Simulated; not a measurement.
# Si2Os2Zr, PBE: a self-consistent calculation at fixed positions

Program: an electronic-structure code (development build), plane waves with its own PAW datasets. The cell is a known structure type with other elements put in, then strained and with its atoms displaced. It was generated, and needn't be a real material.

## Input

Lengths are in Å, energies in eV and positions fractional. Keys for the starting density, mixing and convergence are left out.

```yaml
crystal:
  lattice:
    - [0.045995, 3.919609, 0.042809]
    - [3.949665, 0.045995, -0.008461]
    - [2.007868, 1.932018, -4.576865]
  atoms:
    - { symbol: Si, position: [0.381128, 0.3713, 0.258609] }
    - { symbol: Si, position: [0.624585, 0.636343, 0.747192] }
    - { symbol: Os, position: [0.752619, 0.257704, 0.494029] }
    - { symbol: Os, position: [0.25579, 0.747462, 0.500037] }
    - { symbol: Zr, position: [0.002333, 0.986315, 0.005699] }
kpoints:
  mp_grid: { grid: [5, 5, 4], shift: [0.0, 0.0, 0.5] }
magnetization:
  spin_polarized: false
scf:
  occupations: { method: gaussian, width: 0.0161 }
hamiltonian:
  pseudopotentials: { kind: paw }
  xc: pbe
basis:
  ecutwfc: 420
```

## Result

- Free energy: -28226.3494 eV per cell, -5645.2699 eV per atom (its zero depends on the PAW datasets)
- Energy extrapolated to zero smearing: -28226.3491 eV per cell
- Valence electrons: 52
- k-points at the start of the run: 50
- Spin: not polarised

Electrons near each atom are the smooth valence density's integral over a sphere (radii in Å: Si 1.40, Os 1.40, Zr 1.40). The spheres may overlap, only waves up to 11 Å⁻¹ are summed, and the values aren't ionic charges.

| Atom | Electrons |
|---|---|
| Si 1 | 4.94 |
| Si 2 | 4.78 |
| Os 3 | 15.66 |
| Os 4 | 15.65 |
| Zr 5 | 10.00 |

Long-wave Fourier components of the smooth valence density, as its integral over the cell times exp(-iG·r), in electrons:

| h k l | d, Å | Re | Im |
|---|---|---|---|
| 0 0 1 | 4.593 | -16.6 | -0.78 |
| 0 1 1 | 3.634 | 4.98 | 0.48 |
| 1 0 0 | 3.633 | 4.46 | -0.06 |
| 0 1 0 | 3.622 | 4.12 | 0.69 |
| 1 0 1 | 3.576 | 5.47 | -0.28 |
| 1 1 1 | 2.814 | -9.80 | 0.49 |
| 1 -1 0 | 2.749 | -9.67 | -0.35 |
| 1 0 -1 | 2.439 | 5.10 | 0.10 |
| 0 1 2 | 2.425 | 5.26 | 0.01 |
| 0 1 -1 | 2.414 | 5.85 | 0.50 |
| 1 1 0 | 2.413 | 18.2 | -0.28 |
| 1 0 2 | 2.387 | 4.35 | -0.42 |
| 1 1 2 | 2.387 | 17.9 | -0.06 |
| 1 -1 -1 | 2.379 | 17.9 | -0.67 |

This state isn't known to be the ground state.
